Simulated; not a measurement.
# Pd2Co2O4CrN, PBEsol: a self-consistent calculation at fixed positions

Program: an electronic-structure code (development build), plane waves with its own PAW datasets. The cell is a stack of two films. It was generated, and needn't be a real material.

## Input

Lengths are in Å, energies in eV and positions fractional. Keys for the starting density, mixing and convergence are left out.

```yaml
crystal:
  lattice:
    - [2.907149, 0.015346, -0.004157]
    - [1.466864, 2.474348, 0.006572]
    - [-0.021397, 0.051414, 15.462271]
  atoms:
    - { symbol: Pd, position: [0.909415, 0.370625, 0.063391], spin: -1.0 }
    - { symbol: Pd, position: [0.537399, 0.050911, 0.451369], spin: 1.0 }
    - { symbol: Co, position: [0.224264, 0.715986, 0.256502], spin: 3.0 }
    - { symbol: Co, position: [0.880835, 0.375318, 0.649757], spin: 3.0 }
    - { symbol: O, position: [0.854987, 0.395021, 0.193581], spin: 0.0 }
    - { symbol: O, position: [0.565917, 0.048815, 0.582791], spin: 0.0 }
    - { symbol: O, position: [0.562145, 0.049962, 0.321246], spin: 0.0 }
    - { symbol: O, position: [0.217199, 0.729129, 0.714233], spin: 0.0 }
    - { symbol: Cr, position: [0.809937, 0.193712, 0.858029], spin: -3.0 }
    - { symbol: "N", position: [0.462132, 0.880682, 0.940113], spin: 0.0 }
kpoints:
  mp_grid: { grid: [7, 7, 2], shift: [0.0, 0.0, 0.0] }
magnetization:
  spin_polarized: true
scf:
  occupations: { method: fermi_dirac }
hamiltonian:
  pseudopotentials: { kind: paw }
  xc: pbesol
basis:
  ecutwfc: 420
```

## Result

- Free energy: -29965.0319 eV per cell, -2996.5032 eV per atom (its zero depends on the PAW datasets)
- Energy extrapolated to zero smearing: -29964.9315 eV per cell
- Valence electrons: 113
- k-points at the start of the run: 50
- Spin: collinear
- Total spin moment of the cell: about -2.6 μB

Electrons near each atom are the smooth valence density's integral over a sphere (radii in Å: Pd 1.40, Co 1.39, O 0.95, Cr 1.40, N 1.02). The spheres may overlap, only waves up to 11 Å⁻¹ are summed, and the values aren't ionic charges. The spin moments are the program's own, from other spheres that don't overlap.

| Atom | Electrons | Spin moment, μB |
|---|---|---|
| Pd 1 | 17.20 | 0.05 |
| Pd 2 | 17.30 | 0.00 |
| Co 3 | 17.74 | 0.01 |
| Co 4 | 17.61 | -0.05 |
| O 5 | 5.67 | 0.00 |
| O 6 | 5.64 | 0.00 |
| O 7 | 5.67 | 0.00 |
| O 8 | 5.61 | -0.01 |
| Cr 9 | 13.35 | -2.25 |
| N 10 | 4.63 | 0.27 |

Long-wave Fourier components of the smooth valence density, as its integral over the cell times exp(-iG·r), in electrons:

| h k l | d, Å | Re | Im |
|---|---|---|---|
| 0 0 1 | 15.462 | -4.89 | -5.06 |
| 0 0 2 | 7.731 | -5.00 | -7.14 |
| 0 0 3 | 5.154 | 7.58 | 7.61 |
| 0 0 4 | 3.865 | -2.42 | 4.22 |
| 0 0 5 | 3.092 | -10.8 | -45.9 |
| 0 0 6 | 2.577 | -8.19 | 2.37 |
| 1 1 0 | 2.516 | 4.42 | -11.7 |
| 1 0 0 | 2.493 | 5.25 | 13.2 |
| 1 1 1 | 2.484 | 20.8 | -11.4 |
| 1 1 -1 | 2.483 | 4.40 | -17.0 |
| 0 1 0 | 2.466 | 0.69 | -13.5 |
| 1 0 -1 | 2.463 | 29.1 | -3.16 |
| 1 0 1 | 2.459 | 2.82 | 8.46 |
| 0 1 1 | 2.438 | 0.67 | -2.93 |

This state isn't known to be the ground state.
